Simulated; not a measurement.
# CsRuBr3, LDA: a self-consistent calculation at fixed positions

Program: an electronic-structure code (development build), plane waves with its own PAW datasets. The cell is a known structure type with other elements put in, at an estimated volume. It was generated, and needn't be a real material.

## Input

Lengths are in Å, energies in eV and positions fractional. Keys for the starting density, mixing and convergence are left out.

```yaml
crystal:
  lattice:
    - [5.711351, 0.0, 0.0]
    - [0.0, 5.711351, 0.0]
    - [0.0, 0.0, 5.711351]
  atoms:
    - { symbol: Cs, position: [0.0, 0.0, 0.0] }
    - { symbol: Ru, position: [0.5, 0.5, 0.5] }
    - { symbol: Br, position: [0.0, 0.5, 0.5] }
    - { symbol: Br, position: [0.5, 0.0, 0.5] }
    - { symbol: Br, position: [0.5, 0.5, 0.0] }
kpoints:
  mp_grid: { grid: [3, 3, 3], shift: [0.0, 0.0, 0.0] }
magnetization:
  spin_polarized: false
scf:
  occupations: { method: fermi_dirac, width: 0.0339 }
  lower_state_search: "off"
hamiltonian:
  pseudopotentials: { kind: paw }
  xc: lda
basis:
  ecutwfc: 420
```

## Result

- Free energy: -19345.9156 eV per cell, -3869.1831 eV per atom (its zero depends on the PAW datasets)
- Energy extrapolated to zero smearing: -19345.8823 eV per cell
- Valence electrons: 46
- k-points at the start of the run: 4
- Spin: not polarised

Electrons near each atom are the smooth valence density's integral over a sphere (radii in Å: Cs 1.40, Ru 1.40, Br 1.40). The spheres may overlap, only waves up to 11 Å⁻¹ are summed, and the values aren't ionic charges.

| Atom | Electrons |
|---|---|
| Cs 1 | 6.65 |
| Ru 2 | 14.49 |
| Br 3 | 5.97 |
| Br 4 | 5.97 |
| Br 5 | 5.97 |

Long-wave Fourier components of the smooth valence density, as its integral over the cell times exp(-iG·r), in electrons:

| h k l | d, Å | Re | Im |
|---|---|---|---|
| 0 0 1 | 5.711 | -12.8 | 0.00 |
| 0 1 0 | 5.711 | -12.8 | 0.00 |
| 1 0 0 | 5.711 | -12.8 | 0.00 |
| 0 1 1 | 4.038 | 12.1 | 0.00 |
| 0 1 -1 | 4.038 | 12.1 | 0.00 |
| 1 0 1 | 4.038 | 12.1 | 0.00 |
| 1 0 -1 | 4.038 | 12.1 | 0.00 |
| 1 1 0 | 4.038 | 12.1 | 0.00 |
| 1 -1 0 | 4.038 | 12.1 | 0.00 |
| 1 1 1 | 3.297 | 3.19 | 0.00 |
| 1 1 -1 | 3.297 | 3.19 | 0.00 |
| 1 -1 1 | 3.297 | 3.19 | 0.00 |
| 1 -1 -1 | 3.297 | 3.19 | 0.00 |
| 0 0 2 | 2.856 | 19.5 | 0.00 |

This state isn't known to be the ground state.
